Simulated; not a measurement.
# NaBeH3, r2SCAN: a self-consistent calculation at fixed positions

Program: an electronic-structure code (development build), plane waves with its own PAW datasets. The cell is a slab in vacuum. It was generated, and needn't be a real material.

## Input

Lengths are in Å, energies in eV and positions fractional. Keys for the starting density, mixing and convergence are left out.

```yaml
crystal:
  lattice:
    - [3.364404, 0.0, 0.0]
    - [0.008585, 3.360368, 0.0]
    - [0.0, 0.0, 18.76713337]
  atoms:
    - { symbol: Na, position: [0.490572, 0.491315, 0.53855917] }
    - { symbol: Be, position: [0.036962, 0.994475, 0.45509193] }
    - { symbol: H, position: [0.011221, 0.48663, 0.45291947] }
    - { symbol: H, position: [0.000932, 0.991309, 0.54708054] }
    - { symbol: H, position: [0.509278, 0.980917, 0.45723243] }
kpoints:
  mp_grid: { grid: [5, 5, 1], shift: [0.0, 0.5, 0.0] }
magnetization:
  spin_polarized: false
scf:
  occupations: { method: fermi_dirac, width: 0.0462 }
  lower_state_search: "off"
hamiltonian:
  pseudopotentials: { kind: paw }
  xc: r2scan
efield:
  axis: 3
  dipole_correction: true
basis:
  ecutwfc: 500
```

## Result

- Free energy: -1629.5338 eV per cell, -325.9068 eV per atom (its zero depends on the PAW datasets)
- Energy extrapolated to zero smearing: -1629.5338 eV per cell
- Valence electrons: 14
- k-points at the start of the run: 13
- Spin: not polarised

Electrons near each atom are the smooth valence density's integral over a sphere (radii in Å: Na 1.40, Be 1.31, H 0.66). The spheres may overlap, only waves up to 11 Å⁻¹ are summed, and the values aren't ionic charges.

| Atom | Electrons |
|---|---|
| Na 1 | 8.33 |
| Be 2 | 1.77 |
| H 3 | 0.69 |
| H 4 | 0.65 |
| H 5 | 0.70 |

Long-wave Fourier components of the smooth valence density, as its integral over the cell times exp(-iG·r), in electrons:

| h k l | d, Å | Re | Im |
|---|---|---|---|
| 0 0 1 | 18.767 | -13.4 | 1.30 |
| 0 0 2 | 9.384 | 11.6 | -2.54 |
| 0 0 3 | 6.256 | -9.06 | 3.65 |
| 0 0 4 | 4.692 | 6.10 | -4.55 |
| 0 0 5 | 3.753 | -3.14 | 5.16 |
| 1 0 0 | 3.364 | -5.52 | -0.60 |
| 0 1 0 | 3.360 | -5.50 | -0.29 |
| 1 0 1 | 3.312 | 5.43 | -0.92 |
| 1 0 -1 | 3.312 | 5.32 | 2.07 |
| 0 1 1 | 3.308 | 5.42 | -1.17 |
| 0 1 -1 | 3.308 | 5.26 | 1.74 |
| 1 0 2 | 3.167 | -5.04 | 2.37 |
| 1 0 -2 | 3.167 | -4.82 | -3.38 |
| 0 1 2 | 3.164 | -5.01 | 2.55 |

This state isn't known to be the ground state.
